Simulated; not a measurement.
# SO4Zn, r2SCAN: a self-consistent calculation at fixed positions

Program: an electronic-structure code (development build), plane waves with its own PAW datasets. The cell is strained, with displaced atoms. It was generated, and needn't be a real material.

## Input

Lengths are in Å, energies in eV and positions fractional. Keys for the starting density, mixing and convergence are left out.

```yaml
crystal:
  lattice:
    - [0.070699, 3.617562, 3.704608]
    - [3.642357, -0.034064, 3.80937]
    - [3.581227, 3.661195, 0.027066]
  atoms:
    - { symbol: S, position: [0.970869, 0.034862, 0.983957] }
    - { symbol: O, position: [0.876772, 0.852208, 0.909996] }
    - { symbol: O, position: [0.882914, 0.892188, 0.336571] }
    - { symbol: O, position: [0.375601, 0.857745, 0.870482] }
    - { symbol: O, position: [0.884182, 0.343099, 0.877181] }
    - { symbol: Zn, position: [0.747743, 0.751851, 0.750432] }
kpoints:
  mp_grid: { grid: [4, 4, 4], shift: [0.5, 0.5, 0.5] }
magnetization:
  spin_polarized: false
scf:
  occupations: { method: fermi_dirac, width: 0.0228 }
  lower_state_search: "off"
hamiltonian:
  pseudopotentials: { kind: paw }
  xc: r2scan
basis:
  ecutwfc: 500
```

## Result

- Free energy: -6499.5937 eV per cell, -1083.2656 eV per atom (its zero depends on the PAW datasets)
- Energy extrapolated to zero smearing: -6499.5937 eV per cell
- Valence electrons: 42
- k-points at the start of the run: 32
- Spin: not polarised

Electrons near each atom are the smooth valence density's integral over a sphere (radii in Å: S 1.32, O 0.95, Zn 1.40). The spheres may overlap, only waves up to 11 Å⁻¹ are summed, and the values aren't ionic charges.

| Atom | Electrons |
|---|---|
| S 1 | 9.82 |
| O 2 | 6.06 |
| O 3 | 6.06 |
| O 4 | 6.02 |
| O 5 | 6.26 |
| Zn 6 | 14.59 |

Long-wave Fourier components of the smooth valence density, as the integral over the cell of the density times exp(-iG·r), in electrons:

| h k l | d, Å | Re | Im |
|---|---|---|---|
| 0 1 0 | 4.298 | 11.3 | 16.4 |
| 1 1 1 | 4.247 | 12.4 | -15.2 |
| 0 0 1 | 4.204 | 12.5 | 15.7 |
| 1 0 0 | 4.139 | 10.9 | 17.0 |
| 1 1 0 | 3.741 | -4.83 | -0.13 |
| 1 0 1 | 3.656 | -3.73 | 0.49 |
| 0 1 1 | 3.575 | -4.97 | -0.03 |
| 0 1 -1 | 2.643 | 9.43 | 1.69 |
| 1 2 1 | 2.632 | 9.47 | -1.10 |
| 2 1 1 | 2.587 | 9.29 | 0.82 |
| 1 1 2 | 2.560 | 9.53 | 1.28 |
| 1 -1 0 | 2.552 | 9.12 | 2.00 |
| 1 0 -1 | 2.539 | 9.21 | 2.21 |
| 1 2 0 | 2.277 | -4.14 | -2.94 |

This state isn't known to be the ground state.
